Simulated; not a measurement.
# Y2C2I2MnInNi2, r2SCAN: a self-consistent calculation at fixed positions

Program: an electronic-structure code (development build), plane waves with its own PAW datasets. The cell is a stack of two films. It was generated, and needn't be a real material.

## Input

Lengths are in Å, energies in eV and positions fractional. Keys for the starting density, mixing and convergence are left out.

```yaml
crystal:
  lattice:
    - [4.244333, -0.125567, -0.086481]
    - [-1.912137, -3.573854, 0.031242]
    - [-0.286453, 0.038518, 14.086186]
  atoms:
    - { symbol: "Y", position: [0.669728, 0.634542, 0.251857] }
    - { symbol: "Y", position: [0.124332, 0.38067, 0.443379] }
    - { symbol: C, position: [0.246308, 0.936214, 0.327081] }
    - { symbol: C, position: [0.564479, 0.079468, 0.371855] }
    - { symbol: I, position: [0.792735, 0.70138, 0.582481] }
    - { symbol: I, position: [0.01366, 0.300815, 0.116725] }
    - { symbol: Mn, position: [0.80524, 0.086627, 0.94263] }
    - { symbol: In, position: [0.138379, 0.755532, 0.805992] }
    - { symbol: Ni, position: [0.462359, 0.409438, 0.872086] }
    - { symbol: Ni, position: [0.797549, 0.084181, 0.738804] }
kpoints:
  mp_grid: { grid: [5, 5, 2], shift: [0.0, 0.5, 0.0] }
magnetization:
  spin_polarized: false
scf:
  occupations: { method: gaussian, width: 0.0149 }
  lower_state_search: "off"
hamiltonian:
  pseudopotentials: { kind: paw }
  xc: r2scan
basis:
  ecutwfc: 500
```

## Result

- Free energy: -44485.1378 eV per cell, -4448.5138 eV per atom (its zero depends on the PAW datasets)
- Energy extrapolated to zero smearing: -44485.1375 eV per cell
- Valence electrons: 128
- k-points at the start of the run: 26
- Spin: not polarised

Electrons near each atom are the smooth valence density's integral over a sphere (radii in Å: Y 1.40, C 1.06, I 1.40, Mn 1.40, In 1.40, Ni 1.38). The spheres may overlap, only waves up to 11 Å⁻¹ are summed, and the values aren't ionic charges.

| Atom | Electrons |
|---|---|
| Y 1 | 8.87 |
| Y 2 | 8.89 |
| C 3 | 4.14 |
| C 4 | 4.15 |
| I 5 | 15.18 |
| I 6 | 15.21 |
| Mn 7 | 14.13 |
| In 8 | 11.65 |
| Ni 9 | 17.54 |
| Ni 10 | 17.43 |

Long-wave Fourier components of the smooth valence density, as its integral over the cell times exp(-iG·r), in electrons:

| h k l | d, Å | Re | Im |
|---|---|---|---|
| 0 0 1 | 14.077 | 12.6 | 24.2 |
| 0 0 2 | 7.039 | -11.0 | 16.1 |
| 0 0 3 | 4.692 | -17.2 | 2.97 |
| 1 0 0 | 3.800 | 13.9 | 25.0 |
| 1 0 -1 | 3.704 | 11.9 | 0.84 |
| 1 0 1 | 3.634 | -14.2 | -4.10 |
| 0 1 0 | 3.629 | -0.49 | -12.4 |
| 1 -1 0 | 3.522 | 10.9 | 21.7 |
| 0 0 4 | 3.519 | -11.1 | -3.71 |
| 0 1 -1 | 3.517 | 3.90 | -30.6 |
| 0 1 1 | 3.511 | -1.00 | -11.0 |
| 1 -1 -1 | 3.443 | -1.55 | 9.78 |
| 1 0 -2 | 3.398 | -10.7 | 19.5 |
| 1 -1 1 | 3.392 | -2.70 | 16.5 |

This state isn't known to be the ground state.
